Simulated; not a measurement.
# MnNi4, a composed functional: a self-consistent calculation at fixed positions

Program: an electronic-structure code (development build), plane waves with its own PAW datasets. The cell is a known structure type with other elements put in, at an estimated volume. It was generated, and needn't be a real material.

## Input

Lengths are in Å, energies in eV and positions fractional. Keys for the starting density, mixing and convergence are left out.

```yaml
crystal:
  lattice:
    - [0.0, 0.0, 3.570761]
    - [2.865426, -2.865426, 1.785381]
    - [2.865426, 2.865426, -1.785381]
  atoms:
    - { symbol: Mn, position: [0.0, 0.0, 0.0] }
    - { symbol: Ni, position: [0.4, 0.8, 0.6] }
    - { symbol: Ni, position: [0.2, 0.4, 0.8] }
    - { symbol: Ni, position: [0.6, 0.2, 0.4] }
    - { symbol: Ni, position: [0.8, 0.6, 0.2] }
kpoints:
  mp_grid: { grid: [6, 5, 5], shift: [0.5, 0.0, 0.0] }
magnetization:
  spin_polarized: false
scf:
  occupations: { method: fermi_dirac, width: 0.0109 }
  lower_state_search: "off"
hamiltonian:
  pseudopotentials: { kind: paw }
  xc: { exchange: r2scan, correlation: pbe }
basis:
  ecutwfc: 500
```

## Result

- Free energy: -27280.4849 eV per cell, -5456.0970 eV per atom (its zero depends on the PAW datasets)
- Energy extrapolated to zero smearing: -27280.4831 eV per cell
- Valence electrons: 87
- k-points at the start of the run: 75
- Spin: not polarised

Electrons near each atom are the smooth valence density's integral over a sphere (radii in Å: Mn 1.40, Ni 1.38). The spheres may overlap, only waves up to 11 Å⁻¹ are summed, and the values aren't ionic charges.

| Atom | Electrons |
|---|---|
| Mn 1 | 14.69 |
| Ni 2 | 17.85 |
| Ni 3 | 17.85 |
| Ni 4 | 17.85 |
| Ni 5 | 17.85 |

Long-wave Fourier components of the smooth valence density, as its integral over the cell times exp(-iG·r), in electrons:

| h k l | d, Å | Re | Im |
|---|---|---|---|
| 0 0 1 | 4.052 | -3.21 | 0.00 |
| 0 1 0 | 4.052 | -3.21 | 0.00 |
| 1 0 0 | 3.031 | -3.27 | 0.00 |
| 1 0 -1 | 3.031 | -3.27 | 0.00 |
| 1 1 0 | 3.031 | -3.27 | 0.00 |
| 1 1 -1 | 3.031 | -3.27 | 0.00 |
| 0 1 1 | 2.865 | -3.26 | 0.00 |
| 0 1 -1 | 2.865 | -3.26 | 0.00 |
| 1 0 1 | 2.082 | 50.9 | 0.00 |
| 1 0 -2 | 2.082 | -3.09 | 0.00 |
| 1 1 1 | 2.082 | -3.09 | 0.00 |
| 1 -1 -1 | 2.082 | 50.9 | 0.00 |
| 1 1 -2 | 2.082 | 50.9 | 0.00 |
| 1 2 0 | 2.082 | 50.9 | 0.00 |

This state isn't known to be the ground state.
